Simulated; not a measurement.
# Au2Tm2Sn2, PBE: a self-consistent calculation at fixed positions

Program: an electronic-structure code (development build), plane waves with its own PAW datasets. The cell matches entry 1510303 of the Crystallography Open Database, at 0.970 times its volume per atom.

## Input

Lengths are in Å, energies in eV and positions fractional. Keys for the starting density, mixing and convergence are left out.

```yaml
crystal:
  lattice:
    - [3.26261601, 3.26261601, 6.52523201]
    - [6.52523201, 3.26261601, 3.26261601]
    - [3.26261601, 6.52523201, 3.26261601]
  atoms:
    - { symbol: Au, position: [0.125, 0.125, 0.125] }
    - { symbol: Au, position: [0.625, 0.625, 0.625] }
    - { symbol: Tm, position: [0.25, 0.25, 0.25] }
    - { symbol: Tm, position: [0.75, 0.75, 0.75] }
    - { symbol: Sn, position: [0.0, 0.0, 0.0] }
    - { symbol: Sn, position: [0.5, 0.5, 0.5] }
kpoints:
  mp_grid: { grid: [5, 5, 5], shift: [0.5, 0.5, 0.5] }
magnetization:
  spin_polarized: true
scf:
  occupations: { method: fermi_dirac }
hamiltonian:
  pseudopotentials: { kind: paw }
  xc: pbe
basis:
  ecutwfc: 420
```

## Result

- Free energy: -64174.4031 eV per cell, -10695.7339 eV per atom (its zero depends on the PAW datasets)
- Energy extrapolated to zero smearing: -64174.1642 eV per cell
- Valence electrons: 112
- k-points at the start of the run: 63 (the crystal's symmetry wasn't imposed)
- Spin: collinear
- Total spin moment of the cell: about 3.0 μB

Electrons near each atom are the smooth valence density's integral over a sphere (radii in Å: Au 1.40, Tm 1.40, Sn 1.40). The spheres may overlap, only waves up to 11 Å⁻¹ are summed, and the values aren't ionic charges. The spin moments are the program's own, from other spheres that don't overlap.

| Atom | Electrons | Spin moment, μB |
|---|---|---|
| Au 1 | 18.11 | 0.01 |
| Au 2 | 18.11 | 0.01 |
| Tm 3 | 20.86 | 1.47 |
| Tm 4 | 20.86 | 1.47 |
| Sn 5 | 12.41 | 0.01 |
| Sn 6 | 12.41 | 0.01 |

Long-wave Fourier components of the smooth valence density, as its integral over the cell times exp(-iG·r), in electrons:

| h k l | d, Å | Re | Im |
|---|---|---|---|
| 2 2 2 | 3.767 | -15.9 | 27.7 |
| 0 1 1 | 3.767 | -15.9 | -27.7 |
| 1 0 1 | 3.767 | -15.9 | -27.7 |
| 1 1 0 | 3.767 | -15.9 | -27.7 |
| 1 1 2 | 3.263 | 25.3 | 0.00 |
| 2 1 1 | 3.263 | 25.3 | 0.00 |
| 1 2 1 | 3.263 | 25.3 | 0.00 |
| 3 2 3 | 2.307 | 56.1 | 0.00 |
| 2 3 3 | 2.307 | 56.1 | 0.00 |
| 3 3 2 | 2.307 | 56.1 | 0.00 |
| 1 0 -1 | 2.307 | 56.1 | 0.00 |
| 0 1 -1 | 2.307 | 56.1 | 0.00 |
| 1 -1 0 | 2.307 | 56.1 | 0.00 |
| 3 3 4 | 1.967 | -12.7 | -13.4 |

This state isn't known to be the ground state. An open f shell has many self-consistent states, and a run often ends in a higher one.
